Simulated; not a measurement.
# Ti2Se2, r2SCAN +U: a self-consistent calculation at fixed positions

Program: an electronic-structure code (development build), plane waves with its own PAW datasets. The cell is a known structure type with other elements put in, at an estimated volume. It was generated, and needn't be a real material.

## Input

Lengths are in Å, energies in eV and positions fractional. Keys for the starting density, mixing and convergence are left out.

```yaml
crystal:
  lattice:
    - [5.47683985, 2.73841993, 2.73841993]
    - [2.73841993, 5.47683985, 2.73841993]
    - [2.73841993, 2.73841993, 5.47683985]
  atoms:
    - { symbol: Ti, position: [0.0, 0.0, 0.0], spin: 2.0 }
    - { symbol: Ti, position: [0.5, 0.5, 0.5], spin: 2.0 }
    - { symbol: Se, position: [0.25, 0.25, 0.25] }
    - { symbol: Se, position: [0.75, 0.75, 0.75] }
kpoints:
  mp_grid: { grid: [5, 5, 5], shift: [0.0, 0.0, 0.0] }
magnetization:
  spin_polarized: true
scf:
  occupations: { method: fermi_dirac, width: 0.0153 }
  lower_state_search: full
hamiltonian:
  pseudopotentials: { kind: paw }
  xc: r2scan
  hubbard:
    projectors: all-electron-ortho-atomic
    sites: [{ species: Ti, l: d, u_eff: 6.31 }]
basis:
  ecutwfc: 500
```

## Result

- Free energy: -15964.9992 eV per cell, -3991.2498 eV per atom (its zero depends on the PAW datasets)
- Energy extrapolated to zero smearing: -15964.9992 eV per cell
- Valence electrons: 56
- k-points at the start of the run: 63 (the crystal's symmetry wasn't imposed)
- Spin: collinear
- Total spin moment of the cell: about 0.0 μB

Electrons near each atom are the smooth valence density's integral over a sphere (radii in Å: Ti 1.40, Se 1.40). The spheres may overlap, only waves up to 11 Å⁻¹ are summed, and the values aren't ionic charges. The spin moments are the program's own, from other spheres that don't overlap.

| Atom | Electrons | Spin moment, μB |
|---|---|---|
| Ti 1 | 10.58 | -1.68 |
| Ti 2 | 10.58 | 1.68 |
| Se 3 | 15.39 | 0.00 |
| Se 4 | 15.39 | 0.00 |

Long-wave Fourier components of the smooth valence density, as the integral over the cell of the density times exp(-iG·r), in electrons:

| h k l | d, Å | Re | Im |
|---|---|---|---|
| 2 2 2 | 3.162 | -7.61 | 0.00 |
| 0 1 1 | 3.162 | -7.52 | 0.00 |
| 1 0 1 | 3.162 | -7.62 | 0.00 |
| 1 1 0 | 3.162 | -7.62 | 0.00 |
| 1 1 2 | 2.738 | 34.1 | 0.00 |
| 1 2 1 | 2.738 | 34.1 | 0.00 |
| 2 1 1 | 2.738 | 34.1 | 0.00 |
| 2 3 3 | 1.936 | 24.6 | 0.00 |
| 3 2 3 | 1.936 | 24.3 | 0.00 |
| 3 3 2 | 1.936 | 24.3 | 0.00 |
| 0 1 -1 | 1.936 | 24.3 | 0.00 |
| 1 0 -1 | 1.936 | 24.7 | 0.00 |
| 1 -1 0 | 1.936 | 24.7 | 0.00 |
| 3 3 4 | 1.651 | -5.02 | 0.00 |

This state isn't known to be the ground state.
